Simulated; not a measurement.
# Co2AlMg2, r2SCAN0: a self-consistent calculation at fixed positions

Program: an electronic-structure code (development build), plane waves with its own PAW datasets. The cell is a known structure type with other elements put in, then strained and with its atoms displaced. It was generated, and needn't be a real material.

## Input

Lengths are in Å, energies in eV and positions fractional. Keys for the starting density, mixing and convergence are left out.

```yaml
crystal:
  lattice:
    - [-1.821707, 2.454931, 3.823388]
    - [3.676946, 0.008758, 0.010465]
    - [1.83346, 2.495406, -3.843839]
  atoms:
    - { symbol: Co, position: [0.72155, 0.507558, 0.714847] }
    - { symbol: Co, position: [0.270904, 0.501814, 0.279185] }
    - { symbol: Al, position: [0.997604, 0.02757, 0.98194] }
    - { symbol: Mg, position: [0.292326, 0.800137, 0.707486] }
    - { symbol: Mg, position: [0.71102, 0.199848, 0.29385] }
kpoints:
  mp_grid: { grid: [3, 3, 3], shift: [0, 0, 0] }
magnetization:
  spin_polarized: false
scf:
  occupations: { method: fermi_dirac }
hamiltonian:
  pseudopotentials: { kind: paw }
  xc: r2scan0
basis:
  ecutwfc: 500
```

## Result

The hybrid ran on the mesh above. Its free energy and density were then corrected to a 4×5×4 mesh, by adding the change that an r2SCAN run showed between the two meshes.

- Free energy: -14647.9407 eV per cell, -2929.5881 eV per atom (its zero depends on the PAW datasets)
- Valence electrons: 57
- k-points at the start of the run: 14
- Spin: not polarised

Electrons near each atom are the smooth valence density's integral over a sphere (radii in Å: Co 1.39, Al 1.40, Mg 1.40). The spheres may overlap, only waves up to 11 Å⁻¹ are summed, and the values aren't ionic charges.

| Atom | Electrons |
|---|---|
| Co 1 | 17.15 |
| Co 2 | 17.10 |
| Al 3 | 2.61 |
| Mg 4 | 9.25 |
| Mg 5 | 9.24 |

Long-wave Fourier components of the smooth valence density, as its integral over the cell times exp(-iG·r), in electrons:

| h k l | d, Å | Re | Im |
|---|---|---|---|
| 0 0 1 | 4.176 | -8.88 | 0.06 |
| 1 0 0 | 4.145 | -7.25 | -0.03 |
| 1 0 -1 | 3.839 | 15.8 | 0.12 |
| 0 1 0 | 3.324 | -21.3 | 0.64 |
| 1 -1 -1 | 3.309 | -22.7 | -0.86 |
| 0 1 1 | 2.958 | -9.10 | -0.03 |
| 1 -1 0 | 2.945 | -9.37 | 0.47 |
| 1 0 1 | 2.475 | -7.90 | -1.05 |
| 0 1 -1 | 2.347 | 15.2 | -0.21 |
| 1 -1 -2 | 2.344 | 16.1 | 0.06 |
| 1 1 0 | 2.343 | 13.6 | -0.14 |
| 2 -1 -1 | 2.326 | 13.9 | -0.01 |
| 1 0 -2 | 2.281 | 3.71 | 0.07 |
| 2 0 -1 | 2.266 | 6.49 | -0.22 |

This state isn't known to be the ground state.
